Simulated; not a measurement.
# YbP2Ni2, PBE: a self-consistent calculation at fixed positions

Program: an electronic-structure code (development build), plane waves with its own PAW datasets. The cell is strained, with displaced atoms. It was generated, and needn't be a real material.

## Input

Lengths are in Å, energies in eV and positions fractional. Keys for the starting density, mixing and convergence are left out.

```yaml
crystal:
  lattice:
    - [0.070249, 3.87717, 0.028449]
    - [3.87533, 0.070249, -0.043193]
    - [2.025326, 1.939107, -4.664724]
  atoms:
    - { symbol: Yb, position: [0.936431, 0.036853, 0.023384] }
    - { symbol: P, position: [0.460863, 0.386275, 0.220701] }
    - { symbol: P, position: [0.617721, 0.545617, 0.755188] }
    - { symbol: Ni, position: [0.699911, 0.185747, 0.569271] }
    - { symbol: Ni, position: [0.205741, 0.717708, 0.48164] }
kpoints:
  mp_grid: { grid: [5, 5, 4], shift: [0.5, 0.5, 0.5] }
magnetization:
  spin_polarized: false
scf:
  occupations: { method: fermi_dirac }
  lower_state_search: "off"
hamiltonian:
  pseudopotentials: { kind: paw }
  xc: pbe
basis:
  ecutwfc: 420
```

## Result

- Free energy: -26988.8069 eV per cell, -5397.7614 eV per atom (its zero depends on the PAW datasets)
- Energy extrapolated to zero smearing: -26988.7360 eV per cell
- Valence electrons: 70
- k-points at the start of the run: 50
- Spin: not polarised

Electrons near each atom are the smooth valence density's integral over a sphere (radii in Å: Yb 1.40, P 1.39, Ni 1.38). The spheres may overlap, only waves up to 11 Å⁻¹ are summed, and the values aren't ionic charges.

| Atom | Electrons |
|---|---|
| Yb 1 | 22.33 |
| P 2 | 5.08 |
| P 3 | 5.55 |
| Ni 4 | 18.30 |
| Ni 5 | 18.07 |

Long-wave Fourier components of the smooth valence density, as its integral over the cell times exp(-iG·r), in electrons:

| h k l | d, Å | Re | Im |
|---|---|---|---|
| 0 0 1 | 4.656 | -9.62 | 1.99 |
| 0 1 1 | 3.605 | 19.3 | -6.82 |
| 1 0 0 | 3.597 | 12.0 | 8.01 |
| 1 0 1 | 3.558 | 7.33 | 4.01 |
| 0 1 0 | 3.547 | 16.2 | -4.23 |
| 1 1 1 | 2.791 | -5.11 | -10.7 |
| 1 -1 0 | 2.691 | -11.0 | 7.95 |
| 0 1 2 | 2.450 | 3.12 | -6.42 |
| 1 0 -1 | 2.441 | 19.1 | 10.3 |
| 1 0 2 | 2.405 | 27.6 | 1.07 |
| 1 1 2 | 2.399 | 34.2 | 4.16 |
| 0 1 -1 | 2.396 | 6.76 | -5.05 |
| 1 1 0 | 2.388 | 34.4 | 15.7 |
| 1 -1 -1 | 2.357 | 33.0 | 13.2 |

This state isn't known to be the ground state.
